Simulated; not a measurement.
# Cl24Pt4Na8Be, r2SCAN: a self-consistent calculation at fixed positions

Program: an electronic-structure code (development build), plane waves with its own PAW datasets. The cell is a crystal's, with a point defect. It was generated, and needn't be a real material.

## Input

Lengths are in Å, energies in eV and positions fractional. Keys for the starting density, mixing and convergence are left out.

```yaml
crystal:
  lattice:
    - [9.829604, 5.650369, -0.016633]
    - [-3.252046, 5.607953, 0.008558]
    - [-0.020293, 0.004205, 10.674201]
  atoms:
    - { symbol: Cl, position: [0.081086, 0.772716, 0.114801] }
    - { symbol: Cl, position: [0.078128, 0.774729, 0.633767] }
    - { symbol: Cl, position: [0.567218, 0.307644, 0.096383] }
    - { symbol: Cl, position: [0.574537, 0.266827, 0.605598] }
    - { symbol: Cl, position: [0.09428, 0.248239, 0.137706] }
    - { symbol: Cl, position: [0.06885, 0.214689, 0.628433] }
    - { symbol: Cl, position: [0.565425, 0.714707, 0.142202] }
    - { symbol: Cl, position: [0.584282, 0.711376, 0.627519] }
    - { symbol: Cl, position: [0.357646, 0.506146, 0.132191] }
    - { symbol: Cl, position: [0.361103, 0.52577, 0.636576] }
    - { symbol: Cl, position: [0.850515, 0.019052, 0.126255] }
    - { symbol: Cl, position: [0.842863, 0.018246, 0.643139] }
    - { symbol: Cl, position: [0.425213, 0.733679, 0.386908] }
    - { symbol: Cl, position: [0.435283, 0.716865, 0.873263] }
    - { symbol: Cl, position: [0.937025, 0.228658, 0.384231] }
    - { symbol: Cl, position: [0.93327, 0.233517, 0.862737] }
    - { symbol: Cl, position: [0.156641, 0.008113, 0.369276] }
    - { symbol: Cl, position: [0.137964, 0.997574, 0.863876] }
    - { symbol: Cl, position: [0.661044, 0.498956, 0.37123] }
    - { symbol: Cl, position: [0.635319, 0.489694, 0.868122] }
    - { symbol: Cl, position: [0.412877, 0.256543, 0.387803] }
    - { symbol: Cl, position: [0.423595, 0.285129, 0.867824] }
    - { symbol: Cl, position: [0.931713, 0.82816, 0.383318] }
    - { symbol: Cl, position: [0.908224, 0.780017, 0.857448] }
    - { symbol: Pt, position: [0.97729, 0.021937, 0.004871] }
    - { symbol: Pt, position: [0.990951, 0.989456, 0.512239] }
    - { symbol: Pt, position: [0.511761, 0.501978, 0.99008] }
    - { symbol: Pt, position: [0.508395, 0.493709, 0.478099] }
    - { symbol: Na, position: [0.154944, 0.495766, 0.387286] }
    - { symbol: Na, position: [0.173472, 0.508272, 0.867854] }
    - { symbol: Na, position: [0.662312, 0.013353, 0.368024] }
    - { symbol: Na, position: [0.647794, 0.00307, 0.877353] }
    - { symbol: Na, position: [0.352619, 0.973141, 0.128974] }
    - { symbol: Na, position: [0.324457, 0.996141, 0.624929] }
    - { symbol: Na, position: [0.835747, 0.470132, 0.133715] }
    - { symbol: Na, position: [0.842406, 0.47955, 0.612574] }
    - { symbol: Be, position: [0.812605, 0.465336, 0.379233] }
kpoints:
  mp_grid: { grid: [2, 3, 2], shift: [0.0, 0.5, 0.5] }
magnetization:
  spin_polarized: false
scf:
  occupations: { method: fermi_dirac }
  lower_state_search: "off"
hamiltonian:
  pseudopotentials: { kind: paw }
  xc: r2scan
basis:
  ecutwfc: 500
```

## Result

- Free energy: -88170.1680 eV per cell, -2382.9775 eV per atom (its zero depends on the PAW datasets)
- Energy extrapolated to zero smearing: -88170.0875 eV per cell
- Valence electrons: 314
- k-points at the start of the run: 6
- Spin: not polarised

Electrons near each atom are the smooth valence density's integral over a sphere (radii in Å: Cl 1.28, Pt 1.40, Na 1.40, Be 1.31). The spheres may overlap, only waves up to 11 Å⁻¹ are summed, and the values aren't ionic charges.

| Atom | Electrons |
|---|---|
| Cl 1 | 6.29 |
| Cl 2 | 6.46 |
| Cl 3 | 7.39 |
| Cl 4 | 6.47 |
| Cl 5 | 6.23 |
| Cl 6 | 6.54 |
| Cl 7 | 6.41 |
| Cl 8 | 6.33 |
| Cl 9 | 6.35 |
| Cl 10 | 6.30 |
| Cl 11 | 6.84 |
| Cl 12 | 6.40 |
| Cl 13 | 6.58 |
| Cl 14 | 6.63 |
| Cl 15 | 6.52 |
| Cl 16 | 6.51 |
| Cl 17 | 6.27 |
| Cl 18 | 6.31 |
| Cl 19 | 6.75 |
| Cl 20 | 6.92 |
| Cl 21 | 6.48 |
| Cl 22 | 6.43 |
| Cl 23 | 7.15 |
| Cl 24 | 6.27 |
| Pt 25 | 17.83 |
| Pt 26 | 18.55 |
| Pt 27 | 19.12 |
| Pt 28 | 18.16 |
| Na 29 | 8.08 |
| Na 30 | 8.07 |
| Na 31 | 8.07 |
| Na 32 | 8.09 |
| Na 33 | 8.09 |
| Na 34 | 8.08 |
| Na 35 | 8.15 |
| Na 36 | 8.14 |
| Be 37 | 2.49 |

Long-wave Fourier components of the smooth valence density, as its integral over the cell times exp(-iG·r), in electrons:

| h k l | d, Å | Re | Im |
|---|---|---|---|
| 1 0 0 | 11.338 | -1.40 | 5.53 |
| 0 0 1 | 10.674 | -4.21 | 1.27 |
| 1 0 -1 | 7.783 | -5.40 | -1.65 |
| 1 0 1 | 7.761 | -3.62 | 3.13 |
| 0 1 0 | 6.483 | -1.88 | -4.86 |
| 2 0 0 | 5.669 | 73.1 | 2.01 |
| 1 -1 0 | 5.637 | 64.2 | 5.05 |
| 1 1 0 | 5.619 | 74.2 | -5.27 |
| 0 1 1 | 5.547 | -3.69 | 1.84 |
| 0 1 -1 | 5.534 | -0.23 | -2.74 |
| 0 0 2 | 5.337 | 55.9 | 4.03 |
| 2 0 -1 | 5.013 | 1.34 | -1.26 |
| 2 0 1 | 5.001 | 3.29 | 2.23 |
| 1 -1 -1 | 4.992 | 0.40 | 3.98 |

This state isn't known to be the ground state.
